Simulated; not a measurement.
# I4Zr4In2Cl2O2H2, a composed functional: a self-consistent calculation at fixed positions

Program: an electronic-structure code (development build), plane waves with its own PAW datasets. The cell is a stack of two films. It was generated, and needn't be a real material.

## Input

Lengths are in Å, energies in eV and positions fractional. Keys for the starting density, mixing and convergence are left out.

```yaml
crystal:
  lattice:
    - [3.730234, 0.037758, 0.036104]
    - [-1.031185, -9.681593, -0.099538]
    - [0.097033, 0.089704, 10.081147]
  atoms:
    - { symbol: I, position: [0.010251, 0.671174, 0.061785] }
    - { symbol: I, position: [0.459977, 0.557389, 0.351706] }
    - { symbol: I, position: [0.749774, 0.151098, 0.110875] }
    - { symbol: I, position: [0.198074, 0.041927, 0.398836] }
    - { symbol: Zr, position: [0.383218, 0.409819, 0.085115] }
    - { symbol: Zr, position: [0.823689, 0.301904, 0.373612] }
    - { symbol: Zr, position: [0.608428, 0.855647, 0.229341] }
    - { symbol: Zr, position: [0.054266, 0.747747, 0.518645] }
    - { symbol: In, position: [0.309193, 0.635685, 0.883688] }
    - { symbol: In, position: [0.296921, 0.138743, 0.659077] }
    - { symbol: Cl, position: [0.307562, 0.973014, 0.882808] }
    - { symbol: Cl, position: [0.30885, 0.474114, 0.660993] }
    - { symbol: O, position: [0.803474, 0.736151, 0.772916] }
    - { symbol: O, position: [0.807701, 0.234482, 0.771339] }
    - { symbol: H, position: [0.813383, 0.63701, 0.771392] }
    - { symbol: H, position: [0.821163, 0.138801, 0.771854] }
kpoints:
  mp_grid: { grid: [5, 2, 2], shift: [0.0, 0.0, 0.0] }
magnetization:
  spin_polarized: false
scf:
  occupations: { method: cold, width: 0.0475 }
  lower_state_search: "off"
hamiltonian:
  pseudopotentials: { kind: paw }
  xc:
    exchange: { pbe: { weight: 1.0, kappa: 0.718, mu: 0.2311 } }
    correlation: lda
basis:
  ecutwfc: 420
```

## Result

- Free energy: -61961.6748 eV per cell, -3872.6047 eV per atom (its zero depends on the PAW datasets)
- Energy extrapolated to zero smearing: -61961.6730 eV per cell
- Valence electrons: 170
- k-points at the start of the run: 12
- Spin: not polarised

Electrons near each atom are the smooth valence density's integral over a sphere (radii in Å: I 1.40, Zr 1.40, In 1.40, Cl 1.28, O 0.95, H 0.66). The spheres may overlap, only waves up to 11 Å⁻¹ are summed, and the values aren't ionic charges.

| Atom | Electrons |
|---|---|
| I 1 | 15.63 |
| I 2 | 15.22 |
| I 3 | 15.16 |
| I 4 | 15.24 |
| Zr 5 | 9.94 |
| Zr 6 | 9.93 |
| Zr 7 | 9.96 |
| Zr 8 | 9.81 |
| In 9 | 11.98 |
| In 10 | 11.43 |
| Cl 11 | 6.22 |
| Cl 12 | 6.21 |
| O 13 | 5.79 |
| O 14 | 5.80 |
| H 15 | 1.10 |
| H 16 | 1.18 |

Long-wave Fourier components of the smooth valence density, as its integral over the cell times exp(-iG·r), in electrons:

| h k l | d, Å | Re | Im |
|---|---|---|---|
| 0 0 1 | 10.079 | 2.70 | -20.1 |
| 0 1 0 | 9.669 | -4.04 | 5.66 |
| 0 1 -1 | 7.041 | -7.19 | 7.88 |
| 0 1 1 | 6.916 | -11.1 | 8.69 |
| 0 0 2 | 5.039 | -0.83 | 4.96 |
| 0 2 0 | 4.835 | -7.74 | -38.2 |
| 0 1 -2 | 4.502 | 7.38 | 11.2 |
| 0 1 2 | 4.436 | -16.8 | 5.57 |
| 0 2 -1 | 4.390 | -17.3 | 3.37 |
| 0 2 1 | 4.329 | -1.49 | -17.3 |
| 1 0 0 | 3.705 | -1.97 | -13.8 |
| 1 -1 0 | 3.602 | -1.12 | -2.81 |
| 0 2 -2 | 3.521 | 0.92 | -24.8 |
| 1 0 1 | 3.497 | 12.7 | 18.3 |

This state isn't known to be the ground state.
